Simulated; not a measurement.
# F6Pd4, a composed functional: a self-consistent calculation at fixed positions

Program: an electronic-structure code (development build), plane waves with its own PAW datasets. The cell is a known structure type with other elements put in, at an estimated volume. It was generated, and needn't be a real material.

## Input

Lengths are in Å, energies in eV and positions fractional. Keys for the starting density, mixing and convergence are left out.

```yaml
crystal:
  lattice:
    - [3.12817901, 0.0, 0.0]
    - [-1.56409001, 2.70908337, 0.0]
    - [0.0, -1.80605255, 13.25614266]
  atoms:
    - { symbol: F, position: [0.145, 0.29, 0.435] }
    - { symbol: F, position: [0.855, 0.71, 0.565] }
    - { symbol: Pd, position: [0.347, 0.694, 0.041] }
    - { symbol: Pd, position: [0.653, 0.306, 0.959] }
    - { symbol: F, position: [0.042, 0.084, 0.126] }
    - { symbol: F, position: [0.958, 0.916, 0.874] }
    - { symbol: Pd, position: [0.45, 0.9, 0.35] }
    - { symbol: Pd, position: [0.55, 0.1, 0.65] }
    - { symbol: F, position: [0.241, 0.482, 0.723] }
    - { symbol: F, position: [0.759, 0.518, 0.277] }
kpoints:
  mp_grid: { grid: [7, 7, 2], shift: [0.0, 0.0, 0.5] }
magnetization:
  spin_polarized: false
scf:
  occupations: { method: gaussian, width: 0.1372 }
  lower_state_search: "off"
hamiltonian:
  pseudopotentials: { kind: paw }
  xc: { exchange: pbe, correlation: pbe }
basis:
  ecutwfc: 420
```

## Result

- Free energy: -32727.4924 eV per cell, -3272.7492 eV per atom (its zero depends on the PAW datasets)
- Energy extrapolated to zero smearing: -32727.4513 eV per cell
- Valence electrons: 114
- k-points at the start of the run: 28
- Spin: not polarised

Electrons near each atom are the smooth valence density's integral over a sphere (radii in Å: F 0.96, Pd 1.40). The spheres may overlap, only waves up to 11 Å⁻¹ are summed, and the values aren't ionic charges.

| Atom | Electrons |
|---|---|
| F 1 | 6.68 |
| F 2 | 6.68 |
| Pd 3 | 18.67 |
| Pd 4 | 18.67 |
| F 5 | 6.70 |
| F 6 | 6.70 |
| Pd 7 | 17.43 |
| Pd 8 | 17.43 |
| F 9 | 6.73 |
| F 10 | 6.73 |

Long-wave Fourier components of the smooth valence density, as its integral over the cell times exp(-iG·r), in electrons:

| h k l | d, Å | Re | Im |
|---|---|---|---|
| 0 0 1 | 13.256 | 7.98 | 0.00 |
| 0 0 2 | 6.628 | 14.7 | 0.00 |
| 0 0 3 | 4.419 | 40.9 | 0.00 |
| 0 0 4 | 3.314 | -10.2 | 0.00 |
| 1 -1 0 | 2.703 | -15.7 | 0.00 |
| 0 1 -1 | 2.703 | -15.7 | 0.00 |
| 1 0 0 | 2.703 | -15.7 | 0.00 |
| 1 0 -1 | 2.684 | 5.88 | 0.00 |
| 1 -1 1 | 2.684 | 5.88 | 0.00 |
| 0 1 0 | 2.684 | 5.88 | 0.00 |
| 0 0 5 | 2.651 | -3.65 | 0.00 |
| 0 1 -2 | 2.614 | -3.43 | 0.00 |
| 1 0 1 | 2.614 | -3.43 | 0.00 |
| 1 -1 -1 | 2.614 | -3.43 | 0.00 |

This state isn't known to be the ground state.
